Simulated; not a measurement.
# K6Li3Al3F18, revPBE: a self-consistent calculation at fixed positions

Program: an electronic-structure code (development build), plane waves with its own PAW datasets. The cell is a slab in vacuum. It was generated, and needn't be a real material.

## Input

Lengths are in Å, energies in eV and positions fractional. Keys for the starting density, mixing and convergence are left out.

```yaml
crystal:
  lattice:
    - [5.519602, 0.0, 0.0]
    - [-2.739511, -4.791589, 0.0]
    - [0.0, 0.0, 29.57574539]
  atoms:
    - { symbol: K, position: [0.368091, 0.620699, 0.32658138] }
    - { symbol: K, position: [0.707298, 0.288419, 0.47919735] }
    - { symbol: K, position: [0.026443, 0.948122, 0.6339154] }
    - { symbol: K, position: [0.027549, 0.957265, 0.40213025] }
    - { symbol: K, position: [0.360441, 0.61413, 0.55546873] }
    - { symbol: K, position: [0.696461, 0.272213, 0.70858761] }
    - { symbol: Li, position: [0.700827, 0.282664, 0.36285438] }
    - { symbol: Li, position: [0.033189, 0.9564, 0.5173537] }
    - { symbol: Li, position: [0.343528, 0.601695, 0.66990335] }
    - { symbol: Al, position: [0.043691, 0.969152, 0.28739766] }
    - { symbol: Al, position: [0.361898, 0.631513, 0.44071375] }
    - { symbol: Al, position: [0.696432, 0.286136, 0.59243238] }
    - { symbol: F, position: [0.894365, 0.124447, 0.32292145] }
    - { symbol: F, position: [0.210558, 0.775826, 0.47442048] }
    - { symbol: F, position: [0.537942, 0.431562, 0.62862787] }
    - { symbol: F, position: [0.518609, 0.929526, 0.40684425] }
    - { symbol: F, position: [0.853225, 0.599116, 0.55713938] }
    - { symbol: F, position: [0.183423, 0.253616, 0.71157411] }
    - { symbol: F, position: [0.527304, 0.467596, 0.40455184] }
    - { symbol: F, position: [0.848659, 0.117945, 0.55720827] }
    - { symbol: F, position: [0.175283, 0.793439, 0.71260234] }
    - { symbol: F, position: [0.889591, 0.642281, 0.32297656] }
    - { symbol: F, position: [0.208742, 0.310737, 0.47649846] }
    - { symbol: F, position: [0.532935, 0.978472, 0.62869504] }
    - { symbol: F, position: [0.334037, 0.101882, 0.32234964] }
    - { symbol: F, position: [0.679366, 0.77329, 0.47708147] }
    - { symbol: F, position: [0.007205, 0.439175, 0.62994114] }
    - { symbol: F, position: [0.069008, 0.469245, 0.40629914] }
    - { symbol: F, position: [0.391836, 0.133068, 0.55841648] }
    - { symbol: F, position: [0.722117, 0.803896, 0.71151211] }
kpoints:
  mp_grid: { grid: [4, 4, 1], shift: [0.0, 0.0, 0.0] }
magnetization:
  spin_polarized: false
scf:
  occupations: { method: cold, width: 0.0332 }
  lower_state_search: "off"
hamiltonian:
  pseudopotentials: { kind: paw }
  xc: revpbe
efield:
  axis: 3
  dipole_correction: true
basis:
  ecutwfc: 420
```

## Result

- Free energy: -26091.0185 eV per cell, -869.7006 eV per atom (its zero depends on the PAW datasets)
- Energy extrapolated to zero smearing: -26091.0171 eV per cell
- Valence electrons: 198
- k-points at the start of the run: 10
- Spin: not polarised

Electrons near each atom are the smooth valence density's integral over a sphere (radii in Å: K 1.40, Li 1.40, Al 1.40, F 0.96). The spheres may overlap, only waves up to 11 Å⁻¹ are summed, and the values aren't ionic charges.

| Atom | Electrons |
|---|---|
| K 1 | 7.86 |
| K 2 | 7.89 |
| K 3 | 7.88 |
| K 4 | 7.88 |
| K 5 | 7.88 |
| K 6 | 7.84 |
| Li 7 | 2.97 |
| Li 8 | 3.12 |
| Li 9 | 3.02 |
| Al 10 | 3.25 |
| Al 11 | 4.97 |
| Al 12 | 4.55 |
| F 13 | 6.77 |
| F 14 | 6.81 |
| F 15 | 6.79 |
| F 16 | 6.81 |
| F 17 | 6.78 |
| F 18 | 6.52 |
| F 19 | 6.77 |
| F 20 | 6.78 |
| F 21 | 6.51 |
| F 22 | 6.74 |
| F 23 | 6.78 |
| F 24 | 6.78 |
| F 25 | 6.79 |
| F 26 | 6.78 |
| F 27 | 6.78 |
| F 28 | 6.81 |
| F 29 | 6.80 |
| F 30 | 6.51 |

Long-wave Fourier components of the smooth valence density, as the integral over the cell of the density times exp(-iG·r), in electrons:

| h k l | d, Å | Re | Im |
|---|---|---|---|
| 0 0 1 | 29.576 | -135 | 11.9 |
| 0 0 2 | 14.788 | 17.1 | -2.91 |
| 0 0 3 | 9.859 | 40.1 | -11.7 |
| 0 0 4 | 7.394 | -14.6 | 6.38 |
| 0 0 5 | 5.915 | -19.2 | 9.40 |
| 0 0 6 | 4.929 | 8.49 | -4.98 |
| 1 0 0 | 4.792 | 2.06 | -1.25 |
| 0 1 0 | 4.792 | 1.07 | -0.68 |
| 1 -1 0 | 4.774 | -0.06 | 0.23 |
| 1 0 1 | 4.730 | -2.67 | -1.01 |
| 1 0 -1 | 4.730 | 5.47 | 1.77 |
| 0 1 1 | 4.730 | 5.42 | 1.06 |
| 0 1 -1 | 4.730 | -1.56 | -0.11 |
| 1 -1 1 | 4.713 | 3.89 | -4.45 |

This state isn't known to be the ground state.
